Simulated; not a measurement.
# SrO, a composed functional: a self-consistent calculation at fixed positions

Program: an electronic-structure code (development build), plane waves with its own PAW datasets. The system is an isolated atom, molecule or cluster in a periodic box.

## Input

Lengths are in Å, energies in eV and positions fractional. Keys for the starting density, mixing and convergence are left out.

```yaml
crystal:
  lattice:
    - [12.016928, 0.0, 0.0]
    - [0.0, 12.543357, 0.0]
    - [0.0, 0.0, 11.382114]
  atoms:
    - { symbol: Sr, position: [0.315882, 0.762013, 0.147667] }
    - { symbol: O, position: [0.456662, 0.621198, 0.124338] }
kpoints:
  mp_grid: { grid: [1, 1, 1], shift: [0.0, 0.0, 0.0] }
magnetization:
  spin_polarized: false
scf:
  occupations: { method: fermi_dirac }
  lower_state_search: "off"
hamiltonian:
  pseudopotentials: { kind: paw }
  xc: { exchange: { slater: 0.42, rpbe: 0.58 }, correlation: pbe }
basis:
  ecutwfc: 420
```

## Result

- Free energy: -4044.1456 eV per cell, -2022.0728 eV per atom (its zero depends on the PAW datasets)
- Energy extrapolated to zero smearing: -4044.0735 eV per cell
- Valence electrons: 16
- k-points at the start of the run: 1
- Spin: not polarised

Electrons near each atom are the smooth valence density's integral over a sphere (radii in Å: Sr 1.40, O 0.95). The spheres may overlap, only waves up to 11 Å⁻¹ are summed, and the values aren't ionic charges.

| Atom | Electrons |
|---|---|
| Sr 1 | 7.99 |
| O 2 | 5.32 |

Long-wave Fourier components of the smooth valence density, as its integral over the cell times exp(-iG·r), in electrons:

| h k l | d, Å | Re | Im |
|---|---|---|---|
| 0 1 0 | 12.543 | -4.13 | 13.3 |
| 1 0 0 | 12.017 | -9.86 | -9.73 |
| 0 0 1 | 11.382 | 9.88 | -11.6 |
| 1 1 0 | 8.677 | 13.1 | -6.95 |
| 1 -1 0 | 8.677 | -4.42 | 8.29 |
| 0 1 1 | 8.429 | 6.80 | 10.8 |
| 0 1 -1 | 8.429 | -12.6 | 5.34 |
| 1 0 1 | 8.264 | -13.6 | 1.23 |
| 1 0 -1 | 8.264 | 0.90 | -12.7 |
| 1 1 1 | 6.901 | 3.05 | -13.8 |
| 1 1 -1 | 6.901 | 13.1 | 5.16 |
| 1 -1 1 | 6.901 | 3.69 | 9.04 |
| 1 -1 -1 | 6.901 | -8.00 | 1.75 |
| 0 2 0 | 6.272 | -7.24 | -4.98 |

This state isn't known to be the ground state.
